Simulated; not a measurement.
# Sb2Er, r2SCAN0: a self-consistent calculation at fixed positions

Program: an electronic-structure code (development build), plane waves with its own PAW datasets. The cell is a known structure type with other elements put in, at an estimated volume. It was generated, and needn't be a real material.

## Input

Lengths are in Å, energies in eV and positions fractional. Keys for the starting density, mixing and convergence are left out.

```yaml
crystal:
  lattice:
    - [1.6614757, 2.87763727, 0.0]
    - [1.6614757, -2.87763727, 0.0]
    - [0.0, 0.0, -7.79297973]
  atoms:
    - { symbol: Sb, position: [0.5, 0.0, 0.66], spin: 0.0 }
    - { symbol: Sb, position: [0.0, 0.5, 0.34], spin: 0.0 }
    - { symbol: Er, position: [0.0, 0.0, 0.0], spin: 3.0 }
kpoints:
  mp_grid: { grid: [4, 4, 1], shift: [0, 0, 0] }
magnetization:
  spin_polarized: true
scf:
  occupations: { method: fermi_dirac }
hamiltonian:
  pseudopotentials: { kind: paw }
  xc: r2scan0
basis:
  ecutwfc: 500
```

## Result

The hybrid ran on the mesh above. Its free energy and density were then corrected to a 6×6×3 mesh, by adding the change that an r2SCAN run showed between the two meshes.

- Free energy: -25093.7464 eV per cell, -8364.5821 eV per atom (its zero depends on the PAW datasets)
- Valence electrons: 52
- Spin: collinear
- Total spin moment of the cell: about 3.1 μB

Electrons near each atom are the smooth valence density's integral over a sphere (radii in Å: Sb 1.40, Er 1.40). The spheres may overlap, only waves up to 11 Å⁻¹ are summed, and the values aren't ionic charges. The spin moments are the program's own, from other spheres that don't overlap.

| Atom | Electrons | Spin moment, μB |
|---|---|---|
| Sb 1 | 13.09 | 0.01 |
| Sb 2 | 13.09 | 0.01 |
| Er 3 | 19.89 | 3.36 |

Long-wave Fourier components of the smooth valence density, as its integral over the cell times exp(-iG·r), in electrons:

| h k l | d, Å | Re | Im |
|---|---|---|---|
| 0 0 1 | 7.793 | 5.70 | 0.00 |
| 0 0 2 | 3.897 | 7.50 | 0.00 |
| 0 1 0 | 2.878 | 13.9 | 0.00 |
| 1 0 0 | 2.878 | 13.9 | 0.00 |
| 1 -1 0 | 2.878 | -3.19 | 0.00 |
| 0 1 1 | 2.700 | 13.2 | 13.7 |
| 0 1 -1 | 2.700 | 13.2 | -13.7 |
| 1 0 1 | 2.700 | 13.2 | -13.7 |
| 1 0 -1 | 2.700 | 13.2 | 13.7 |
| 1 -1 1 | 2.700 | 21.9 | 0.00 |
| 1 -1 -1 | 2.700 | 21.9 | 0.00 |
| 0 0 3 | 2.598 | 28.3 | 0.00 |
| 0 1 2 | 2.315 | 11.7 | -12.4 |
| 0 1 -2 | 2.315 | 11.7 | 12.4 |

A later search on this cell and these settings reached a state 5.6 meV per atom lower, so the state above isn't the ground state. A hybrid can settle in a wrong state on a partly filled d or f shell, so these values are doubtful.
